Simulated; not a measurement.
# Li2SbAu, PBE: a self-consistent calculation at fixed positions

Program: an electronic-structure code (development build), plane waves with its own PAW datasets. The cell is a known structure type with other elements put in, then strained and with its atoms displaced. It was generated, and needn't be a real material.

## Input

Lengths are in Å, energies in eV and positions fractional. Keys for the starting density, mixing and convergence are left out.

```yaml
crystal:
  lattice:
    - [-0.064106, 3.324788, 3.336881]
    - [3.274682, 0.003455, 3.269321]
    - [3.346111, 3.328657, -0.067975]
  atoms:
    - { symbol: Li, position: [0.21686, 0.265191, 0.248258] }
    - { symbol: Li, position: [0.493367, 0.454689, 0.499708] }
    - { symbol: Sb, position: [0.055454, 0.985755, 0.954653] }
    - { symbol: Au, position: [0.746378, 0.737873, 0.731995] }
kpoints:
  mp_grid: { grid: [5, 5, 5], shift: [0.0, 0.5, 0.0] }
magnetization:
  spin_polarized: false
scf:
  occupations: { method: cold, width: 0.1358 }
  lower_state_search: "off"
hamiltonian:
  pseudopotentials: { kind: paw }
  xc: pbe
basis:
  ecutwfc: 420
```

## Result

- Free energy: -20045.2216 eV per cell, -5011.3054 eV per atom (its zero depends on the PAW datasets)
- Energy extrapolated to zero smearing: -20045.2219 eV per cell
- Valence electrons: 40
- k-points at the start of the run: 63
- Spin: not polarised

Electrons near each atom are the smooth valence density's integral over a sphere (radii in Å: Li 1.40, Sb 1.40, Au 1.40). The spheres may overlap, only waves up to 11 Å⁻¹ are summed, and the values aren't ionic charges.

| Atom | Electrons |
|---|---|
| Li 1 | 2.68 |
| Li 2 | 2.63 |
| Sb 3 | 13.17 |
| Au 4 | 17.85 |

Long-wave Fourier components of the smooth valence density, as the integral over the cell of the density times exp(-iG·r), in electrons:

| h k l | d, Å | Re | Im |
|---|---|---|---|
| 0 0 1 | 3.905 | 6.59 | 15.0 |
| 1 0 0 | 3.899 | 8.10 | 8.34 |
| 1 1 1 | 3.801 | 11.2 | -12.0 |
| 0 1 0 | 3.796 | 7.24 | 12.2 |
| 0 1 1 | 3.340 | -3.63 | 1.87 |
| 1 1 0 | 3.335 | -3.47 | -3.33 |
| 1 0 1 | 3.325 | -2.95 | -2.71 |
| 1 0 -1 | 2.409 | 18.2 | -4.64 |
| 1 1 2 | 2.359 | 18.3 | 5.74 |
| 0 1 -1 | 2.355 | 18.9 | -1.38 |
| 2 1 1 | 2.355 | 18.4 | 1.02 |
| 1 -1 0 | 2.354 | 18.4 | -3.32 |
| 1 2 1 | 2.314 | 18.1 | 4.25 |
| 0 1 2 | 2.037 | 5.51 | -2.18 |

This state isn't known to be the ground state.
